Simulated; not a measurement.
# S4Tl3Ta, PBE: a self-consistent calculation at fixed positions

Program: an electronic-structure code (development build), plane waves with its own PAW datasets. The cell matches entry 2310548 of the Crystallography Open Database, at 1.033 times its volume per atom.

## Input

Lengths are in Å, energies in eV and positions fractional. Keys for the starting density, mixing and convergence are left out.

```yaml
crystal:
  lattice:
    - [-3.877256, 3.877256, 3.877256]
    - [3.877256, -3.877256, 3.877256]
    - [3.877256, 3.877256, -3.877256]
  atoms:
    - { symbol: S, position: [0.36, 0.36, 0.36] }
    - { symbol: S, position: [0.64, 0.0, 0.0] }
    - { symbol: S, position: [0.0, 0.0, 0.64] }
    - { symbol: S, position: [0.0, 0.64, 0.0] }
    - { symbol: Tl, position: [0.0, 0.5, 0.5] }
    - { symbol: Tl, position: [0.5, 0.0, 0.5] }
    - { symbol: Tl, position: [0.5, 0.5, 0.0] }
    - { symbol: Ta, position: [0.0, 0.0, 0.0] }
kpoints:
  mp_grid: { grid: [4, 4, 4], shift: [0.0, 0.0, 0.0] }
magnetization:
  spin_polarized: false
scf:
  occupations: { method: fermi_dirac }
  lower_state_search: "off"
hamiltonian:
  pseudopotentials: { kind: paw }
  xc: pbe
basis:
  ecutwfc: 420
```

## Result

- Free energy: -47877.9311 eV per cell, -5984.7414 eV per atom (its zero depends on the PAW datasets)
- Energy extrapolated to zero smearing: -47877.9311 eV per cell
- Valence electrons: 76
- k-points at the start of the run: 8
- Spin: not polarised

Electrons near each atom are the smooth valence density's integral over a sphere (radii in Å: S 1.32, Tl 1.40, Ta 1.40). The spheres may overlap, only waves up to 11 Å⁻¹ are summed, and the values aren't ionic charges.

| Atom | Electrons |
|---|---|
| S 1 | 5.24 |
| S 2 | 5.24 |
| S 3 | 5.24 |
| S 4 | 5.24 |
| Tl 5 | 11.14 |
| Tl 6 | 11.14 |
| Tl 7 | 11.14 |
| Ta 8 | 11.06 |

Long-wave Fourier components of the smooth valence density, as its integral over the cell times exp(-iG·r), in electrons:

| h k l | d, Å | Re | Im |
|---|---|---|---|
| 1 0 -1 | 5.483 | 3.22 | 0.00 |
| 1 -1 0 | 5.483 | 3.22 | 0.00 |
| 0 0 1 | 5.483 | 3.22 | 0.00 |
| 0 1 0 | 5.483 | 3.22 | 0.00 |
| 0 1 -1 | 5.483 | 3.22 | 0.00 |
| 1 0 0 | 5.483 | 3.22 | 0.00 |
| 1 -1 -1 | 3.877 | 24.7 | 0.00 |
| 1 1 -1 | 3.877 | 24.7 | 0.00 |
| 1 -1 1 | 3.877 | 24.7 | 0.00 |
| 1 0 -2 | 3.166 | -1.86 | 7.33 |
| 1 -2 0 | 3.166 | -1.86 | 7.33 |
| 2 -1 -1 | 3.166 | -1.86 | -7.33 |
| 0 1 1 | 3.166 | -1.86 | 7.33 |
| 0 1 -2 | 3.166 | -1.86 | 7.33 |

This state isn't known to be the ground state.
